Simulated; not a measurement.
# Br8Pa2, PBE: a self-consistent calculation at fixed positions

Program: an electronic-structure code (development build), plane waves with its own PAW datasets. The cell is strained, with displaced atoms. It was generated, and needn't be a real material.

## Input

Lengths are in Å, energies in eV and positions fractional. Keys for the starting density, mixing and convergence are left out.

```yaml
crystal:
  lattice:
    - [-4.698546, 4.571143, 4.161822]
    - [4.586044, -4.470407, 3.92535]
    - [4.462567, 4.234428, -4.05011]
  atoms:
    - { symbol: Br, position: [0.35736, 0.822752, 0.545035] }
    - { symbol: Br, position: [0.798916, 0.75728, 0.44422] }
    - { symbol: Br, position: [0.741593, 0.827269, 0.927968] }
    - { symbol: Br, position: [0.815744, 0.395561, 0.106563] }
    - { symbol: Br, position: [0.634593, 0.178402, 0.443098] }
    - { symbol: Br, position: [0.153171, 0.63617, 0.924] }
    - { symbol: Br, position: [0.248798, 0.189667, 0.056114] }
    - { symbol: Br, position: [0.215494, 0.301195, 0.569752] }
    - { symbol: Pa, position: [0.156723, 0.898111, 0.262626] }
    - { symbol: Pa, position: [0.841406, 0.119708, 0.733547] }
kpoints:
  mp_grid: { grid: [3, 3, 3], shift: [0.0, 0.5, 0.0] }
magnetization:
  spin_polarized: false
scf:
  occupations: { method: fermi_dirac }
  lower_state_search: "off"
hamiltonian:
  pseudopotentials: { kind: paw }
  xc: pbe
basis:
  ecutwfc: 420
```

## Result

- Free energy: -49573.8079 eV per cell, -4957.3808 eV per atom (its zero depends on the PAW datasets)
- Energy extrapolated to zero smearing: -49573.5147 eV per cell
- Valence electrons: 82
- k-points at the start of the run: 14
- Spin: not polarised

Electrons near each atom are the smooth valence density's integral over a sphere (radii in Å: Br 1.40, Pa 1.40). The spheres may overlap, only waves up to 11 Å⁻¹ are summed, and the values aren't ionic charges.

| Atom | Electrons |
|---|---|
| Br 1 | 6.27 |
| Br 2 | 6.10 |
| Br 3 | 6.11 |
| Br 4 | 6.07 |
| Br 5 | 6.30 |
| Br 6 | 6.14 |
| Br 7 | 6.11 |
| Br 8 | 6.05 |
| Pa 9 | 9.71 |
| Pa 10 | 9.71 |

Long-wave Fourier components of the smooth valence density, as its integral over the cell times exp(-iG·r), in electrons:

| h k l | d, Å | Re | Im |
|---|---|---|---|
| 1 -1 0 | 6.474 | -3.24 | -0.28 |
| 0 0 1 | 6.144 | -2.99 | -0.37 |
| 1 0 -1 | 6.106 | 15.9 | -0.28 |
| 1 0 0 | 6.024 | 11.5 | 0.28 |
| 0 1 0 | 5.946 | 14.5 | -0.03 |
| 0 1 -1 | 5.881 | -12.1 | 0.50 |
| 1 -1 -1 | 4.518 | 22.0 | -2.12 |
| 1 -1 1 | 4.397 | -19.1 | -1.54 |
| 1 1 -1 | 4.042 | 4.98 | -0.46 |
| 2 -1 -1 | 3.715 | -2.73 | 0.31 |
| 2 -1 0 | 3.663 | -5.48 | -0.85 |
| 1 -2 0 | 3.610 | -1.80 | 0.57 |
| 1 -2 1 | 3.564 | 3.83 | 1.41 |
| 1 0 -2 | 3.556 | -1.43 | -1.11 |

This state isn't known to be the ground state.
